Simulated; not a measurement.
# Pd7Hg, PBE0: a self-consistent calculation at fixed positions

Program: an electronic-structure code (development build), plane waves with its own PAW datasets. The cell is a known structure type with other elements put in, at an estimated volume. It was generated, and needn't be a real material.

## Input

Lengths are in Å, energies in eV and positions fractional. Keys for the starting density, mixing and convergence are left out.

```yaml
crystal:
  lattice:
    - [0.0, 4.020249, 4.020249]
    - [4.020249, 0.0, 4.020249]
    - [4.020249, 4.020249, 0.0]
  atoms:
    - { symbol: Pd, position: [0.5, 0.5, 0.5] }
    - { symbol: Pd, position: [0.5, 0.0, 0.0] }
    - { symbol: Pd, position: [0.5, 0.0, 0.5] }
    - { symbol: Pd, position: [0.0, 0.5, 0.5] }
    - { symbol: Pd, position: [0.0, 0.5, 0.0] }
    - { symbol: Pd, position: [0.5, 0.5, 0.0] }
    - { symbol: Pd, position: [0.0, 0.0, 0.5] }
    - { symbol: Hg, position: [0.0, 0.0, 0.0] }
kpoints:
  mp_grid: { grid: [2, 2, 2], shift: [0, 0, 0] }
magnetization:
  spin_polarized: false
scf:
  occupations: { method: fermi_dirac }
hamiltonian:
  pseudopotentials: { kind: paw }
  xc: pbe0
basis:
  ecutwfc: 420
```

## Result

The hybrid ran on the mesh above. Its free energy and density were then corrected to a 4×4×4 mesh, by adding the change that a PBE run showed between the two meshes.

- Free energy: -62637.5338 eV per cell, -7829.6917 eV per atom (its zero depends on the PAW datasets)
- Valence electrons: 146
- k-points at the start of the run: 3
- Spin: not polarised

Electrons near each atom are the smooth valence density's integral over a sphere (radii in Å: Pd 1.40, Hg 1.40). The spheres may overlap, only waves up to 11 Å⁻¹ are summed, and the values aren't ionic charges.

| Atom | Electrons |
|---|---|
| Pd 1 | 17.28 |
| Pd 2 | 17.27 |
| Pd 3 | 17.27 |
| Pd 4 | 17.27 |
| Pd 5 | 17.27 |
| Pd 6 | 17.27 |
| Pd 7 | 17.27 |
| Hg 8 | 18.70 |

Long-wave Fourier components of the smooth valence density, as its integral over the cell times exp(-iG·r), in electrons:

| h k l | d, Å | Re | Im |
|---|---|---|---|
| 0 0 1 | 4.642 | 1.23 | 0.00 |
| 0 1 0 | 4.642 | 1.23 | 0.00 |
| 1 0 0 | 4.642 | 1.23 | 0.00 |
| 1 1 1 | 4.642 | 1.23 | 0.00 |
| 0 1 1 | 4.020 | 1.15 | 0.00 |
| 1 0 1 | 4.020 | 1.15 | 0.00 |
| 1 1 0 | 4.020 | 1.15 | 0.00 |
| 0 1 -1 | 2.843 | 0.78 | 0.00 |
| 1 0 -1 | 2.843 | 0.78 | 0.00 |
| 1 1 2 | 2.843 | 0.78 | 0.00 |
| 1 -1 0 | 2.843 | 0.78 | 0.00 |
| 1 2 1 | 2.843 | 0.78 | 0.00 |
| 2 1 1 | 2.843 | 0.78 | 0.00 |
| 0 1 2 | 2.424 | 0.56 | 0.00 |

This state isn't known to be the ground state.
